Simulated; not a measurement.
# Co2O6Sr2, r2SCAN: a self-consistent calculation at fixed positions

Program: an electronic-structure code (development build), plane waves with its own PAW datasets. The cell is a known structure type with other elements put in, at an estimated volume. It was generated, and needn't be a real material.

## Input

Lengths are in Å, energies in eV and positions fractional. Keys for the starting density, mixing and convergence are left out.

```yaml
crystal:
  lattice:
    - [3.88321756, 0.0, 0.0]
    - [0.0, 3.88321756, 0.0]
    - [0.0, 0.0, 7.76643512]
  atoms:
    - { symbol: Co, position: [0.0, 0.0, 0.0], spin: 5.0 }
    - { symbol: Co, position: [0.0, 0.0, 0.5], spin: 5.0 }
    - { symbol: O, position: [0.5, 0.0, 0.0] }
    - { symbol: O, position: [0.5, 0.0, 0.5] }
    - { symbol: O, position: [0.0, 0.5, 0.0] }
    - { symbol: O, position: [0.0, 0.5, 0.5] }
    - { symbol: O, position: [0.0, 0.0, 0.25] }
    - { symbol: O, position: [0.0, 0.0, 0.75] }
    - { symbol: Sr, position: [0.5, 0.5, 0.25] }
    - { symbol: Sr, position: [0.5, 0.5, 0.75] }
kpoints:
  mp_grid: { grid: [5, 5, 3], shift: [0.0, 0.0, 0.0] }
magnetization:
  spin_polarized: true
scf:
  occupations: { method: fermi_dirac, width: 0.064 }
hamiltonian:
  pseudopotentials: { kind: paw }
  xc: r2scan
basis:
  ecutwfc: 500
```

## Result

- Free energy: -20788.4613 eV per cell, -2078.8461 eV per atom (its zero depends on the PAW datasets)
- Energy extrapolated to zero smearing: -20788.4332 eV per cell
- Valence electrons: 90
- k-points at the start of the run: 38 (the crystal's symmetry wasn't imposed)
- Spin: collinear
- Total spin moment of the cell: about 6.4 μB

Electrons near each atom are the smooth valence density's integral over a sphere (radii in Å: Co 1.39, O 0.95, Sr 1.40). The spheres may overlap, only waves up to 11 Å⁻¹ are summed, and the values aren't ionic charges. The spin moments are the program's own, from other spheres that don't overlap.

| Atom | Electrons | Spin moment, μB |
|---|---|---|
| Co 1 | 17.37 | 2.41 |
| Co 2 | 17.37 | 2.41 |
| O 3 | 5.66 | 0.21 |
| O 4 | 5.66 | 0.21 |
| O 5 | 5.66 | 0.21 |
| O 6 | 5.66 | 0.21 |
| O 7 | 5.66 | 0.21 |
| O 8 | 5.66 | 0.21 |
| Sr 9 | 8.02 | 0.01 |
| Sr 10 | 8.02 | 0.01 |

Long-wave Fourier components of the smooth valence density, as its integral over the cell times exp(-iG·r), in electrons:

| h k l | d, Å | Re | Im |
|---|---|---|---|
| 0 0 2 | 3.883 | 25.6 | 0.00 |
| 0 1 0 | 3.883 | 25.6 | 0.00 |
| 1 0 0 | 3.883 | 25.6 | 0.00 |
| 0 1 2 | 2.746 | 23.2 | 0.00 |
| 0 1 -2 | 2.746 | 23.2 | 0.00 |
| 1 0 2 | 2.746 | 23.2 | 0.00 |
| 1 0 -2 | 2.746 | 23.2 | 0.00 |
| 1 1 0 | 2.746 | 23.2 | 0.00 |
| 1 -1 0 | 2.746 | 23.2 | 0.00 |
| 1 1 2 | 2.242 | -6.20 | 0.00 |
| 1 1 -2 | 2.242 | -6.20 | 0.00 |
| 1 -1 2 | 2.242 | -6.20 | 0.00 |
| 1 -1 -2 | 2.242 | -6.20 | 0.00 |
| 0 0 4 | 1.942 | 40.0 | 0.00 |

This state isn't known to be the ground state.
